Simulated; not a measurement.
# CN2OH4, PBE: a self-consistent calculation at fixed positions

Program: an electronic-structure code (development build), plane waves with its own PAW datasets. The system is an isolated atom, molecule or cluster in a periodic box.

## Input

Lengths are in Å, energies in eV and positions fractional. Keys for the starting density, mixing and convergence are left out.

```yaml
crystal:
  lattice:
    - [10.636083, 0.0, 0.0]
    - [0.0, 11.300676, 0.0]
    - [0.0, 0.0, 11.989067]
  atoms:
    - { symbol: C, position: [0.482396846, 0.498522497, 0.493847617] }
    - { symbol: "N", position: [0.403901124, 0.506139525, 0.592987357] }
    - { symbol: "N", position: [0.475130139, 0.400180759, 0.439078674] }
    - { symbol: O, position: [0.566443239, 0.574832024, 0.457428086] }
    - { symbol: H, position: [0.458656398, 0.568716811, 0.641679729] }
    - { symbol: H, position: [0.413441543, 0.426038429, 0.634192017] }
    - { symbol: H, position: [0.525122773, 0.380147703, 0.358320271] }
    - { symbol: H, position: [0.596098876, 0.619852297, 0.524028471] }
kpoints:
  mp_grid: { grid: [1, 1, 1], shift: [0.0, 0.0, 0.0] }
magnetization:
  spin_polarized: false
scf:
  occupations: { method: gaussian, width: 0.021 }
  lower_state_search: "off"
hamiltonian:
  pseudopotentials: { kind: paw }
  xc: pbe
basis:
  ecutwfc: 420
```

## Result

- Free energy: -1648.8119 eV per cell, -206.1015 eV per atom (its zero depends on the PAW datasets)
- Energy extrapolated to zero smearing: -1648.8119 eV per cell
- Valence electrons: 24
- k-points at the start of the run: 1
- Spin: not polarised

Electrons near each atom are the smooth valence density's integral over a sphere (radii in Å: C 1.06, N 1.02, O 0.95, H 0.66). The spheres may overlap, only waves up to 11 Å⁻¹ are summed, and the values aren't ionic charges.

| Atom | Electrons |
|---|---|
| C 1 | 5.31 |
| N 2 | 5.36 |
| N 3 | 5.30 |
| O 4 | 6.03 |
| H 5 | 0.86 |
| H 6 | 0.92 |
| H 7 | 0.77 |
| H 8 | 0.98 |

Long-wave Fourier components of the smooth valence density, as its integral over the cell times exp(-iG·r), in electrons:

| h k l | d, Å | Re | Im |
|---|---|---|---|
| 0 0 1 | 11.989 | -21.0 | -0.20 |
| 0 1 0 | 11.301 | -21.0 | -0.24 |
| 1 0 0 | 10.636 | -21.3 | -1.80 |
| 0 1 1 | 8.223 | 17.4 | -0.41 |
| 0 1 -1 | 8.223 | 19.3 | 0.35 |
| 1 0 1 | 7.956 | 21.1 | 1.76 |
| 1 0 -1 | 7.956 | 16.3 | 0.49 |
| 1 1 0 | 7.745 | 16.8 | 2.34 |
| 1 -1 0 | 7.745 | 20.3 | 1.41 |
| 1 1 1 | 6.506 | -15.9 | -1.10 |
| 1 1 -1 | 6.506 | -13.3 | -1.77 |
| 1 -1 1 | 6.506 | -21.1 | -1.51 |
| 1 -1 -1 | 6.506 | -14.7 | -0.55 |
| 0 0 2 | 5.995 | 13.8 | 1.25 |

This state isn't known to be the ground state.
